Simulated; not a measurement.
# Hg4V2, r2SCAN0: a self-consistent calculation at fixed positions

Program: an electronic-structure code (development build), plane waves with its own PAW datasets. The cell is a known structure type with other elements put in, at an estimated volume. It was generated, and needn't be a real material.

## Input

Lengths are in Å, energies in eV and positions fractional. Keys for the starting density, mixing and convergence are left out.

```yaml
crystal:
  lattice:
    - [-5.16848, 0.0, 0.0]
    - [0.0, 0.0, 5.307513]
    - [0.0, 4.679659, 2.653756]
  atoms:
    - { symbol: Hg, position: [0.5, 0.83, 0.34] }
    - { symbol: Hg, position: [0.5, 0.17, 0.66] }
    - { symbol: Hg, position: [0.0, 0.39, 0.34] }
    - { symbol: Hg, position: [0.0, 0.73, 0.66] }
    - { symbol: V, position: [0.0, 0.06, 0.0] }
    - { symbol: V, position: [0.5, 0.5, 0.0] }
kpoints:
  mp_grid: { grid: [2, 3, 3], shift: [0, 0, 0] }
magnetization:
  spin_polarized: false
scf:
  occupations: { method: fermi_dirac }
hamiltonian:
  pseudopotentials: { kind: paw }
  xc: r2scan0
basis:
  ecutwfc: 500
```

## Result

The hybrid ran on the mesh above. Its free energy and density were then corrected to a 4×4×4 mesh, by adding the change that an r2SCAN run showed between the two meshes.

- Free energy: -61125.1512 eV per cell, -10187.5252 eV per atom (its zero depends on the PAW datasets)
- Valence electrons: 106
- k-points at the start of the run: 8
- Spin: not polarised

Electrons near each atom are the smooth valence density's integral over a sphere (radii in Å: Hg 1.40, V 1.40). The spheres may overlap, only waves up to 11 Å⁻¹ are summed, and the values aren't ionic charges.

| Atom | Electrons |
|---|---|
| Hg 1 | 18.63 |
| Hg 2 | 18.63 |
| Hg 3 | 18.63 |
| Hg 4 | 18.63 |
| V 5 | 11.59 |
| V 6 | 11.59 |

Long-wave Fourier components of the smooth valence density, as its integral over the cell times exp(-iG·r), in electrons:

| h k l | d, Å | Re | Im |
|---|---|---|---|
| 0 0 1 | 4.680 | -13.8 | 0.00 |
| 0 1 0 | 4.617 | 0.35 | 1.85 |
| 0 1 1 | 4.617 | 0.35 | 1.85 |
| 1 1 0 | 3.443 | -8.41 | 1.60 |
| 1 1 1 | 3.443 | -8.41 | 1.60 |
| 1 -1 0 | 3.443 | -8.41 | -1.60 |
| 1 -1 -1 | 3.443 | -8.41 | -1.60 |
| 0 1 2 | 2.689 | -2.11 | -11.1 |
| 0 1 -1 | 2.689 | -2.11 | -11.1 |
| 0 2 1 | 2.654 | 51.6 | -20.4 |
| 2 0 0 | 2.584 | 58.0 | 0.00 |
| 1 1 2 | 2.386 | 51.3 | -9.78 |
| 1 1 -1 | 2.386 | 51.3 | -9.78 |
| 1 -1 1 | 2.386 | 51.3 | 9.78 |

This state isn't known to be the ground state.
